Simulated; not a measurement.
# Hg3Cd3O6, r2SCAN: a self-consistent calculation at fixed positions

Program: an electronic-structure code (development build), plane waves with its own PAW datasets. The cell is a known structure type with other elements put in, then strained and with its atoms displaced. It was generated, and needn't be a real material.

## Input

Lengths are in Å, energies in eV and positions fractional. Keys for the starting density, mixing and convergence are left out.

```yaml
crystal:
  lattice:
    - [3.479876, 0.032264, 0.065161]
    - [-1.711997, 3.122478, -0.107479]
    - [0.32283, -0.428474, 18.318344]
  atoms:
    - { symbol: Hg, position: [0.394896, 0.004928, 0.668302] }
    - { symbol: Hg, position: [0.039694, 0.418643, 0.320908] }
    - { symbol: Hg, position: [0.666351, 0.551602, 0.98919] }
    - { symbol: Cd, position: [0.376904, 0.962665, 0.15645] }
    - { symbol: Cd, position: [0.97819, 0.346558, 0.830477] }
    - { symbol: Cd, position: [0.629348, 0.582992, 0.500504] }
    - { symbol: O, position: [0.619657, 0.604283, 0.107007] }
    - { symbol: O, position: [0.384583, 0.034505, 0.774283] }
    - { symbol: O, position: [0.043234, 0.416098, 0.445472] }
    - { symbol: O, position: [0.733002, 0.620262, 0.904438] }
    - { symbol: O, position: [0.987945, 0.363586, 0.213679] }
    - { symbol: O, position: [0.289675, 0.987155, 0.55495] }
kpoints:
  mp_grid: { grid: [6, 6, 1], shift: [0.5, 0.0, 0.0] }
magnetization:
  spin_polarized: false
scf:
  occupations: { method: fermi_dirac, width: 0.0323 }
  lower_state_search: "off"
hamiltonian:
  pseudopotentials: { kind: paw }
  xc: r2scan
basis:
  ecutwfc: 500
```

## Result

- Free energy: -69688.1194 eV per cell, -5807.3433 eV per atom (its zero depends on the PAW datasets)
- Energy extrapolated to zero smearing: -69688.1184 eV per cell
- Valence electrons: 156
- k-points at the start of the run: 18
- Spin: not polarised

Electrons near each atom are the smooth valence density's integral over a sphere (radii in Å: Hg 1.40, Cd 1.40, O 0.95). The spheres may overlap, only waves up to 11 Å⁻¹ are summed, and the values aren't ionic charges.

| Atom | Electrons |
|---|---|
| Hg 1 | 18.75 |
| Hg 2 | 18.62 |
| Hg 3 | 19.76 |
| Cd 4 | 18.89 |
| Cd 5 | 18.82 |
| Cd 6 | 18.93 |
| O 7 | 5.65 |
| O 8 | 5.70 |
| O 9 | 5.61 |
| O 10 | 6.20 |
| O 11 | 5.65 |
| O 12 | 5.58 |

Long-wave Fourier components of the smooth valence density, as its integral over the cell times exp(-iG·r), in electrons:

| h k l | d, Å | Re | Im |
|---|---|---|---|
| 0 0 1 | 18.293 | 2.85 | 1.32 |
| 0 0 2 | 9.147 | 0.39 | -1.63 |
| 0 0 3 | 6.098 | -17.3 | 2.49 |
| 0 0 4 | 4.573 | 3.20 | 1.91 |
| 0 0 5 | 3.659 | -9.28 | 7.40 |
| 0 1 0 | 3.136 | -21.9 | -4.29 |
| 0 1 -1 | 3.115 | -7.80 | -10.9 |
| 1 0 0 | 3.067 | -9.13 | 1.62 |
| 0 1 1 | 3.066 | -0.54 | 14.9 |
| 0 0 6 | 3.049 | 60.2 | 16.9 |
| 1 0 1 | 3.029 | -4.35 | 4.64 |
| 1 0 -1 | 3.020 | 0.87 | 20.7 |
| 1 -1 0 | 3.017 | -19.6 | -13.3 |
| 0 1 -2 | 3.010 | -43.5 | 65.1 |

This state isn't known to be the ground state.
